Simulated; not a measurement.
# Ni4Tb4H4, r2SCAN: a self-consistent calculation at fixed positions

Program: an electronic-structure code (development build), plane waves with its own PAW datasets. The cell is a known structure type with other elements put in, at an estimated volume. It was generated, and needn't be a real material.

## Input

Lengths are in Å, energies in eV and positions fractional. Keys for the starting density, mixing and convergence are left out.

```yaml
crystal:
  lattice:
    - [5.46064886, 0.0, 0.0]
    - [0.0, 5.46064886, 0.0]
    - [0.0, 0.0, 5.46064886]
  atoms:
    - { symbol: Ni, position: [0.9871, 0.9871, 0.9871] }
    - { symbol: Ni, position: [0.5129, 0.0129, 0.4871] }
    - { symbol: Ni, position: [0.4871, 0.5129, 0.0129] }
    - { symbol: Ni, position: [0.0129, 0.4871, 0.5129] }
    - { symbol: Tb, position: [0.6278, 0.6278, 0.6278] }
    - { symbol: Tb, position: [0.8722, 0.3722, 0.1278] }
    - { symbol: Tb, position: [0.1278, 0.8722, 0.3722] }
    - { symbol: Tb, position: [0.3722, 0.1278, 0.8722] }
    - { symbol: H, position: [0.3784, 0.3784, 0.3784] }
    - { symbol: H, position: [0.1216, 0.6216, 0.8784] }
    - { symbol: H, position: [0.8784, 0.1216, 0.6216] }
    - { symbol: H, position: [0.6216, 0.8784, 0.1216] }
kpoints:
  mp_grid: { grid: [4, 4, 4], shift: [0.0, 0.0, 0.0] }
magnetization:
  spin_polarized: false
scf:
  occupations: { method: fermi_dirac }
  lower_state_search: standard
hamiltonian:
  pseudopotentials: { kind: paw }
  xc: r2scan
basis:
  ecutwfc: 500
```

## Result

- Free energy: -63244.2101 eV per cell, -5270.3508 eV per atom (its zero depends on the PAW datasets)
- Energy extrapolated to zero smearing: -63244.0277 eV per cell
- Valence electrons: 152
- k-points at the start of the run: 11
- Spin: not polarised

Electrons near each atom are the smooth valence density's integral over a sphere (radii in Å: Ni 1.38, Tb 1.40, H 0.66). The spheres may overlap, only waves up to 11 Å⁻¹ are summed, and the values aren't ionic charges.

| Atom | Electrons |
|---|---|
| Ni 1 | 18.15 |
| Ni 2 | 18.15 |
| Ni 3 | 18.15 |
| Ni 4 | 18.15 |
| Tb 5 | 17.35 |
| Tb 6 | 17.35 |
| Tb 7 | 17.35 |
| Tb 8 | 17.35 |
| H 9 | 0.57 |
| H 10 | 0.57 |
| H 11 | 0.57 |
| H 12 | 0.57 |

Long-wave Fourier components of the smooth valence density, as its integral over the cell times exp(-iG·r), in electrons:

| h k l | d, Å | Re | Im |
|---|---|---|---|
| 0 1 1 | 3.861 | 0.00 | -21.2 |
| 0 1 -1 | 3.861 | 0.00 | -21.2 |
| 1 0 1 | 3.861 | 0.00 | -21.2 |
| 1 0 -1 | 3.861 | 0.00 | 21.2 |
| 1 1 0 | 3.861 | 0.00 | -21.2 |
| 1 -1 0 | 3.861 | 0.00 | -21.2 |
| 1 1 1 | 3.153 | 38.5 | -17.0 |
| 1 1 -1 | 3.153 | 38.5 | 17.0 |
| 1 -1 1 | 3.153 | 38.5 | 17.0 |
| 1 -1 -1 | 3.153 | 38.5 | -17.0 |
| 0 0 2 | 2.730 | 50.2 | 0.00 |
| 0 2 0 | 2.730 | 50.2 | 0.00 |
| 2 0 0 | 2.730 | 50.2 | 0.00 |
| 0 1 2 | 2.442 | 0.00 | 32.7 |

This state isn't known to be the ground state.
